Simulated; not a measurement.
# Te2OsSc6, a composed functional: a self-consistent calculation at fixed positions

Program: an electronic-structure code (development build), plane waves with its own PAW datasets. The cell is strained, with displaced atoms. It was generated, and needn't be a real material.

## Input

Lengths are in Å, energies in eV and positions fractional. Keys for the starting density, mixing and convergence are left out.

```yaml
crystal:
  lattice:
    - [7.56355, -0.084386, 0.006746]
    - [-3.854856, 6.712909, 0.103277]
    - [0.003418, 0.06239, 3.972601]
  atoms:
    - { symbol: Te, position: [0.329778, 0.654354, 0.98908] }
    - { symbol: Te, position: [0.669732, 0.343841, 0.999895] }
    - { symbol: Os, position: [0.998021, 0.000472, 0.505697] }
    - { symbol: Sc, position: [0.608391, 0.00282, 0.493065] }
    - { symbol: Sc, position: [0.386304, 0.381541, 0.521967] }
    - { symbol: Sc, position: [0.006812, 0.610425, 0.482406] }
    - { symbol: Sc, position: [0.229649, 0.001714, 0.993126] }
    - { symbol: Sc, position: [0.751547, 0.746773, 0.005063] }
    - { symbol: Sc, position: [0.998498, 0.241031, 0.983117] }
kpoints:
  mp_grid: { grid: [2, 2, 3], shift: [0, 0, 0] }
magnetization:
  spin_polarized: false
scf:
  occupations: { method: fermi_dirac }
hamiltonian:
  pseudopotentials: { kind: paw }
  xc: { preset: r2scan0, exx: 0.153 }
basis:
  ecutwfc: 500
```

## Result

The hybrid ran on the mesh above. Its free energy and density were then corrected to a 3×3×5 mesh, by adding the change that an r2SCAN run showed between the two meshes.

- Free energy: -38232.4216 eV per cell, -4248.0468 eV per atom (its zero depends on the PAW datasets)
- Valence electrons: 114
- k-points at the start of the run: 8
- Spin: not polarised

Electrons near each atom are the smooth valence density's integral over a sphere (radii in Å: Te 1.40, Os 1.40, Sc 1.40). The spheres may overlap, only waves up to 11 Å⁻¹ are summed, and the values aren't ionic charges.

| Atom | Electrons |
|---|---|
| Te 1 | 14.31 |
| Te 2 | 14.32 |
| Os 3 | 14.97 |
| Sc 4 | 9.37 |
| Sc 5 | 9.45 |
| Sc 6 | 9.42 |
| Sc 7 | 9.64 |
| Sc 8 | 9.59 |
| Sc 9 | 9.61 |

Long-wave Fourier components of the smooth valence density, as its integral over the cell times exp(-iG·r), in electrons:

| h k l | d, Å | Re | Im |
|---|---|---|---|
| 0 1 0 | 6.667 | 3.66 | -0.75 |
| 1 -1 0 | 6.641 | 7.33 | -0.14 |
| 1 0 0 | 6.516 | 6.59 | -0.33 |
| 0 0 1 | 3.971 | 11.5 | 2.02 |
| 1 -2 0 | 3.869 | 17.3 | 2.93 |
| 1 1 0 | 3.795 | 16.9 | 2.52 |
| 2 -1 0 | 3.781 | 16.6 | -3.03 |
| 0 1 1 | 3.460 | -9.98 | 0.21 |
| 1 -1 -1 | 3.429 | -6.18 | -1.95 |
| 1 0 1 | 3.418 | -6.88 | -0.01 |
| 1 -1 1 | 3.388 | -8.77 | 1.53 |
| 0 1 -1 | 3.365 | -12.7 | 0.39 |
| 1 0 -1 | 3.365 | -10.6 | 0.89 |
| 0 2 0 | 3.333 | 4.17 | -1.52 |

This state isn't known to be the ground state.
